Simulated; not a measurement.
# O8Ag2F2, a composed functional: a self-consistent calculation at fixed positions

Program: an electronic-structure code (development build), plane waves with its own PAW datasets. The cell is a slab in vacuum. It was generated, and needn't be a real material.

## Input

Lengths are in Å, energies in eV and positions fractional. Keys for the starting density, mixing and convergence are left out.

```yaml
crystal:
  lattice:
    - [4.643868, 0.0, 0.0]
    - [0.116587, -4.72078, 0.0]
    - [0.0, 0.0, 21.5522179]
  atoms:
    - { symbol: O, position: [0.292993, 0.246436, 0.40168101] }
    - { symbol: O, position: [0.206747, 0.009151, 0.52029812] }
    - { symbol: O, position: [0.883462, 0.463623, 0.39439096] }
    - { symbol: O, position: [0.97036, 0.647245, 0.51431759] }
    - { symbol: O, position: [0.857031, 0.985417, 0.45384539] }
    - { symbol: O, position: [0.471204, 0.639422, 0.566457] }
    - { symbol: O, position: [0.318483, 0.700371, 0.44594428] }
    - { symbol: O, position: [0.69403, 0.049211, 0.56463959] }
    - { symbol: Ag, position: [0.582765, 0.340432, 0.47585744] }
    - { symbol: Ag, position: [0.090883, 0.34538, 0.601783] }
    - { symbol: F, position: [0.592959, 0.848868, 0.60560904] }
    - { symbol: F, position: [0.088226, 0.797635, 0.48045355] }
kpoints:
  mp_grid: { grid: [4, 4, 1], shift: [0.0, 0.0, 0.0] }
magnetization:
  spin_polarized: false
scf:
  occupations: { method: fermi_dirac, width: 0.0101 }
  lower_state_search: "off"
hamiltonian:
  pseudopotentials: { kind: paw }
  xc: { exchange: pbe, correlation: pbe }
efield:
  axis: 3
  dipole_correction: true
basis:
  ecutwfc: 420
```

## Result

- Free energy: -21284.3730 eV per cell, -1773.6978 eV per atom (its zero depends on the PAW datasets)
- Energy extrapolated to zero smearing: -21284.3696 eV per cell
- Valence electrons: 100
- k-points at the start of the run: 10
- Spin: not polarised

Electrons near each atom are the smooth valence density's integral over a sphere (radii in Å: O 0.95, Ag 1.40, F 0.96). The spheres may overlap, only waves up to 11 Å⁻¹ are summed, and the values aren't ionic charges.

| Atom | Electrons |
|---|---|
| O 1 | 5.16 |
| O 2 | 5.57 |
| O 3 | 5.13 |
| O 4 | 6.33 |
| O 5 | 5.49 |
| O 6 | 5.56 |
| O 7 | 5.63 |
| O 8 | 5.62 |
| Ag 9 | 17.97 |
| Ag 10 | 17.78 |
| F 11 | 6.88 |
| F 12 | 7.74 |

Long-wave Fourier components of the smooth valence density, as its integral over the cell times exp(-iG·r), in electrons:

| h k l | d, Å | Re | Im |
|---|---|---|---|
| 0 0 1 | 21.552 | -89.7 | 6.93 |
| 0 0 2 | 10.776 | 63.0 | -9.98 |
| 0 0 3 | 7.184 | -30.2 | 7.15 |
| 0 0 4 | 5.388 | 2.74 | 0.75 |
| 0 1 0 | 4.721 | -9.62 | -10.4 |
| 1 0 0 | 4.643 | 2.72 | -2.75 |
| 0 1 1 | 4.612 | 7.77 | 8.96 |
| 0 1 -1 | 4.612 | 7.56 | 6.94 |
| 1 0 1 | 4.538 | 0.32 | 4.02 |
| 1 0 -1 | 4.538 | -2.88 | -0.35 |
| 0 1 2 | 4.324 | -2.65 | -3.71 |
| 0 1 -2 | 4.324 | -2.92 | -0.09 |
| 0 0 5 | 4.310 | 11.7 | -10.7 |
| 1 0 2 | 4.264 | -4.66 | -3.12 |

This state isn't known to be the ground state.
